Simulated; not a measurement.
# Ni3Br6, PBE: a self-consistent calculation at fixed positions

Program: an electronic-structure code (development build), plane waves with its own PAW datasets. The cell is a slab in vacuum. It was generated, and needn't be a real material.

## Input

Lengths are in Å, energies in eV and positions fractional. Keys for the starting density, mixing and convergence are left out.

```yaml
crystal:
  lattice:
    - [6.601001, 0.0, 0.0]
    - [-0.013744, 3.786938, 0.0]
    - [0.0, 0.0, 25.08406107]
  atoms:
    - { symbol: Ni, position: [0.924926, 0.199582, 0.3388606] }
    - { symbol: Ni, position: [0.79746, 0.671492, 0.4682974] }
    - { symbol: Ni, position: [0.593497, 0.164032, 0.59599522] }
    - { symbol: Br, position: [0.595413, 0.087901, 0.40367514] }
    - { symbol: Br, position: [0.411408, 0.593622, 0.54403035] }
    - { symbol: Br, position: [0.256415, 0.117577, 0.65271615] }
    - { symbol: Br, position: [0.075578, 0.604557, 0.40870971] }
    - { symbol: Br, position: [0.910372, 0.156107, 0.53900418] }
    - { symbol: Br, position: [0.728241, 0.678212, 0.6611394] }
kpoints:
  mp_grid: { grid: [3, 5, 1], shift: [0.0, 0.5, 0.0] }
magnetization:
  spin_polarized: false
scf:
  occupations: { method: gaussian, width: 0.0606 }
  lower_state_search: "off"
hamiltonian:
  pseudopotentials: { kind: paw }
  xc: pbe
efield:
  axis: 3
  dipole_correction: true
basis:
  ecutwfc: 420
```

## Result

- Free energy: -34216.1331 eV per cell, -3801.7926 eV per atom (its zero depends on the PAW datasets)
- Energy extrapolated to zero smearing: -34216.1012 eV per cell
- Valence electrons: 96
- k-points at the start of the run: 8
- Spin: not polarised

Electrons near each atom are the smooth valence density's integral over a sphere (radii in Å: Ni 1.38, Br 1.40). The spheres may overlap, only waves up to 11 Å⁻¹ are summed, and the values aren't ionic charges.

| Atom | Electrons |
|---|---|
| Ni 1 | 16.94 |
| Ni 2 | 17.09 |
| Ni 3 | 17.19 |
| Br 4 | 5.96 |
| Br 5 | 5.97 |
| Br 6 | 5.86 |
| Br 7 | 6.03 |
| Br 8 | 5.98 |
| Br 9 | 5.91 |

Long-wave Fourier components of the smooth valence density, as the integral over the cell of the density times exp(-iG·r), in electrons:

| h k l | d, Å | Re | Im |
|---|---|---|---|
| 0 0 1 | 25.084 | -74.3 | -1.12 |
| 0 0 2 | 12.542 | 26.2 | -0.30 |
| 0 0 3 | 8.361 | 12.9 | 3.91 |
| 1 0 0 | 6.601 | 5.13 | 33.4 |
| 1 0 1 | 6.384 | 3.72 | -49.9 |
| 1 0 -1 | 6.384 | -5.91 | -4.98 |
| 0 0 4 | 6.271 | -21.4 | -5.87 |
| 1 0 2 | 5.841 | -11.3 | 43.3 |
| 1 0 -2 | 5.841 | -0.37 | -14.9 |
| 1 0 3 | 5.181 | 7.93 | -21.1 |
| 1 0 -3 | 5.181 | 3.36 | 14.8 |
| 0 0 5 | 5.017 | 6.94 | 1.69 |
| 1 0 4 | 4.546 | 5.08 | 1.20 |
| 1 0 -4 | 4.546 | 5.53 | -1.09 |

This state isn't known to be the ground state. Spin polarisation was switched off, and a magnetic state may lie much lower.
